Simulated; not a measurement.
# PbAu6ZnBi, PBE: a self-consistent calculation at fixed positions

Program: an electronic-structure code (development build), plane waves with its own PAW datasets. The cell is a crystal's, with a point defect. It was generated, and needn't be a real material.

## Input

Lengths are in Å, energies in eV and positions fractional. Keys for the starting density, mixing and convergence are left out.

```yaml
crystal:
  lattice:
    - [2.985785, 5.37131, 0.093256]
    - [-3.215595, 5.503991, -0.03791]
    - [0.195349, -3.596167, 5.842337]
  atoms:
    - { symbol: Pb, position: [0.500746, 0.496362, 0.504103] }
    - { symbol: Au, position: [0.231047, 0.620381, 0.748611] }
    - { symbol: Au, position: [0.906113, 0.238448, 0.769279] }
    - { symbol: Au, position: [0.620257, 0.907832, 0.768734] }
    - { symbol: Au, position: [0.762877, 0.371219, 0.241537] }
    - { symbol: Au, position: [0.102972, 0.755763, 0.242371] }
    - { symbol: Au, position: [0.386952, 0.105472, 0.247925] }
    - { symbol: Zn, position: [0.998605, 0.000944, 0.999017] }
    - { symbol: Bi, position: [0.12196, 0.168726, 0.520906] }
kpoints:
  mp_grid: { grid: [4, 4, 3], shift: [0.5, 0.0, 0.0] }
magnetization:
  spin_polarized: false
scf:
  occupations: { method: cold, width: 0.2334 }
  lower_state_search: "off"
hamiltonian:
  pseudopotentials: { kind: paw }
  xc: pbe
basis:
  ecutwfc: 420
```

## Result

- Free energy: -106509.7126 eV per cell, -11834.4125 eV per atom (its zero depends on the PAW datasets)
- Energy extrapolated to zero smearing: -106509.7106 eV per cell
- Valence electrons: 155
- k-points at the start of the run: 24
- Spin: not polarised

Electrons near each atom are the smooth valence density's integral over a sphere (radii in Å: Pb 1.40, Au 1.40, Zn 1.40, Bi 1.40). The spheres may overlap, only waves up to 11 Å⁻¹ are summed, and the values aren't ionic charges.

| Atom | Electrons |
|---|---|
| Pb 1 | 12.60 |
| Au 2 | 17.98 |
| Au 3 | 18.12 |
| Au 4 | 17.87 |
| Au 5 | 18.11 |
| Au 6 | 18.01 |
| Au 7 | 17.92 |
| Zn 8 | 12.22 |
| Bi 9 | 13.41 |

Long-wave Fourier components of the smooth valence density, as its integral over the cell times exp(-iG·r), in electrons:

| h k l | d, Å | Re | Im |
|---|---|---|---|
| 0 0 1 | 5.857 | -7.32 | 1.83 |
| 0 1 0 | 5.188 | 10.3 | -12.1 |
| 1 1 -1 | 5.175 | 4.42 | 10.8 |
| 1 0 0 | 5.119 | 13.3 | -8.07 |
| 0 1 -1 | 4.718 | 24.3 | 7.76 |
| 1 1 0 | 4.645 | 25.7 | -7.81 |
| 1 0 -1 | 4.448 | 19.6 | 7.69 |
| 1 0 1 | 3.448 | 5.89 | 10.4 |
| 1 1 -2 | 3.397 | 8.53 | -8.24 |
| 0 1 1 | 3.377 | 7.64 | 7.84 |
| 1 2 -1 | 3.187 | -9.97 | 3.46 |
| 1 -1 0 | 3.097 | -12.5 | 2.96 |
| 2 1 -1 | 3.070 | -11.7 | 5.55 |
| 0 1 -2 | 3.001 | 1.53 | -8.38 |

This state isn't known to be the ground state.
